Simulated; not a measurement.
# Cm2Si4, PBE: a self-consistent calculation at fixed positions

Program: an electronic-structure code (development build), plane waves with its own PAW datasets. The cell matches entry 1536282 of the Crystallography Open Database, at 1.042 times its volume per atom.

## Input

Lengths are in Å, energies in eV and positions fractional. Keys for the starting density, mixing and convergence are left out.

```yaml
crystal:
  lattice:
    - [-2.00854307, 2.00854307, 6.95362374]
    - [2.00854307, -2.00854307, 6.95362374]
    - [2.00854307, 2.00854307, -6.95362374]
  atoms:
    - { symbol: Cm, position: [0.0, 0.0, 0.0] }
    - { symbol: Cm, position: [0.75, 0.25, 0.5] }
    - { symbol: Si, position: [0.417, 0.417, 0.0] }
    - { symbol: Si, position: [0.167, 0.667, 0.5] }
    - { symbol: Si, position: [0.333, 0.833, 0.5] }
    - { symbol: Si, position: [0.583, 0.583, 0.0] }
kpoints:
  mp_grid: { grid: [5, 5, 6], shift: [0.0, 0.0, 0.0] }
magnetization:
  spin_polarized: true
scf:
  occupations: { method: fermi_dirac }
hamiltonian:
  pseudopotentials: { kind: paw }
  xc: pbe
basis:
  ecutwfc: 420
```

## Result

- Free energy: -34934.9851 eV per cell, -5822.4975 eV per atom (its zero depends on the PAW datasets)
- Energy extrapolated to zero smearing: -34934.9203 eV per cell
- Valence electrons: 52
- k-points at the start of the run: 48
- Spin: collinear
- Total spin moment of the cell: about 12.7 μB

Electrons near each atom are the smooth valence density's integral over a sphere (radii in Å: Cm 1.40, Si 1.40). The spheres may overlap, only waves up to 11 Å⁻¹ are summed, and the values aren't ionic charges. The spin moments are the program's own, from other spheres that don't overlap.

| Atom | Electrons | Spin moment, μB |
|---|---|---|
| Cm 1 | 15.47 | 6.43 |
| Cm 2 | 15.47 | 6.43 |
| Si 3 | 3.72 | -0.07 |
| Si 4 | 3.72 | -0.07 |
| Si 5 | 3.72 | -0.07 |
| Si 6 | 3.72 | -0.07 |

Long-wave Fourier components of the smooth valence density, as its integral over the cell times exp(-iG·r), in electrons:

| h k l | d, Å | Re | Im |
|---|---|---|---|
| 0 1 0 | 3.859 | 8.69 | -8.69 |
| 0 1 -1 | 3.859 | 8.68 | 8.68 |
| 1 0 0 | 3.859 | 8.69 | 8.69 |
| 1 0 -1 | 3.859 | 8.68 | -8.68 |
| 2 2 -2 | 3.477 | 18.9 | 0.00 |
| 1 2 -2 | 3.036 | 9.63 | -9.63 |
| 1 2 -1 | 3.036 | 9.63 | 9.63 |
| 2 1 -2 | 3.036 | 9.63 | 9.63 |
| 2 1 -1 | 3.036 | 9.63 | -9.63 |
| 2 0 -1 | 2.630 | 17.8 | 0.00 |
| 0 2 -1 | 2.630 | 17.8 | 0.00 |
| 1 1 0 | 2.630 | 17.8 | 0.00 |
| 1 1 -2 | 2.630 | 17.8 | 0.00 |
| 2 3 -3 | 2.287 | 7.32 | 7.32 |

This state isn't known to be the ground state. An open f shell has many self-consistent states, and a run often ends in a higher one.
